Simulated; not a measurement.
# In2Sb4S8Cl2, BLYP: a self-consistent calculation at fixed positions

Program: an electronic-structure code (development build), plane waves with its own PAW datasets. The cell is disordered. It was generated, and needn't be a real material.

## Input

Lengths are in Å, energies in eV and positions fractional. Keys for the starting density, mixing and convergence are left out.

```yaml
crystal:
  lattice:
    - [7.539638, -0.32477, 0.378752]
    - [1.028419, 6.77755, -0.129575]
    - [-0.167272, 0.070927, 7.737033]
  atoms:
    - { symbol: In, position: [0.407907, 0.892147, 0.113823] }
    - { symbol: In, position: [0.836925, 0.76067, 0.119024] }
    - { symbol: Sb, position: [0.783909, 0.222851, 0.994894] }
    - { symbol: Sb, position: [0.237322, 0.475691, 0.448253] }
    - { symbol: Sb, position: [0.144872, 0.765456, 0.817676] }
    - { symbol: Sb, position: [0.316531, 0.010918, 0.517979] }
    - { symbol: S, position: [0.556466, 0.493828, 0.225672] }
    - { symbol: S, position: [0.55548, 0.649584, 0.562928] }
    - { symbol: S, position: [0.955397, 0.161637, 0.645047] }
    - { symbol: S, position: [0.472233, 0.494099, 0.8827] }
    - { symbol: S, position: [0.068025, 0.122039, 0.240247] }
    - { symbol: S, position: [0.863488, 0.434677, 0.394999] }
    - { symbol: Cl, position: [0.699347, 0.923886, 0.746536] }
    - { symbol: Cl, position: [0.845522, 0.536878, 0.747104] }
    - { symbol: S, position: [0.942359, 0.802694, 0.489091] }
    - { symbol: S, position: [0.608151, 0.25324, 0.562486] }
kpoints:
  mp_grid: { grid: [3, 3, 3], shift: [0.0, 0.0, 0.5] }
magnetization:
  spin_polarized: false
scf:
  occupations: { method: gaussian, width: 0.214 }
  lower_state_search: "off"
hamiltonian:
  pseudopotentials: { kind: paw }
  xc: blyp
basis:
  ecutwfc: 420
```

## Result

- Free energy: -46645.4400 eV per cell, -2915.3400 eV per atom (its zero depends on the PAW datasets)
- Energy extrapolated to zero smearing: -46645.3134 eV per cell
- Valence electrons: 148
- k-points at the start of the run: 14
- Spin: not polarised

Electrons near each atom are the smooth valence density's integral over a sphere (radii in Å: In 1.40, Sb 1.40, S 1.32, Cl 1.28). The spheres may overlap, only waves up to 11 Å⁻¹ are summed, and the values aren't ionic charges.

| Atom | Electrons |
|---|---|
| In 1 | 11.29 |
| In 2 | 11.30 |
| Sb 3 | 12.77 |
| Sb 4 | 12.82 |
| Sb 5 | 12.86 |
| Sb 6 | 12.88 |
| S 7 | 5.08 |
| S 8 | 5.05 |
| S 9 | 5.06 |
| S 10 | 5.02 |
| S 11 | 5.08 |
| S 12 | 5.06 |
| Cl 13 | 6.20 |
| Cl 14 | 6.20 |
| S 15 | 5.05 |
| S 16 | 5.02 |

Long-wave Fourier components of the smooth valence density, as its integral over the cell times exp(-iG·r), in electrons:

| h k l | d, Å | Re | Im |
|---|---|---|---|
| 0 0 1 | 7.735 | -7.35 | 4.65 |
| 1 0 0 | 7.510 | 3.62 | 2.55 |
| 0 1 0 | 6.817 | 2.83 | 13.5 |
| 1 0 1 | 5.470 | -1.00 | 27.9 |
| 1 1 0 | 5.339 | 10.6 | -5.21 |
| 1 0 -1 | 5.310 | 3.20 | 18.0 |
| 0 1 -1 | 5.156 | 11.7 | 6.73 |
| 0 1 1 | 5.074 | 3.23 | 9.39 |
| 1 -1 0 | 4.799 | -11.2 | -7.98 |
| 1 1 1 | 4.411 | 5.76 | 11.4 |
| 1 1 -1 | 4.377 | 22.7 | -10.9 |
| 1 -1 1 | 4.135 | -4.31 | -8.81 |
| 1 -1 -1 | 4.024 | -12.9 | 11.6 |
| 0 0 2 | 3.868 | 16.7 | -8.17 |

This state isn't known to be the ground state.
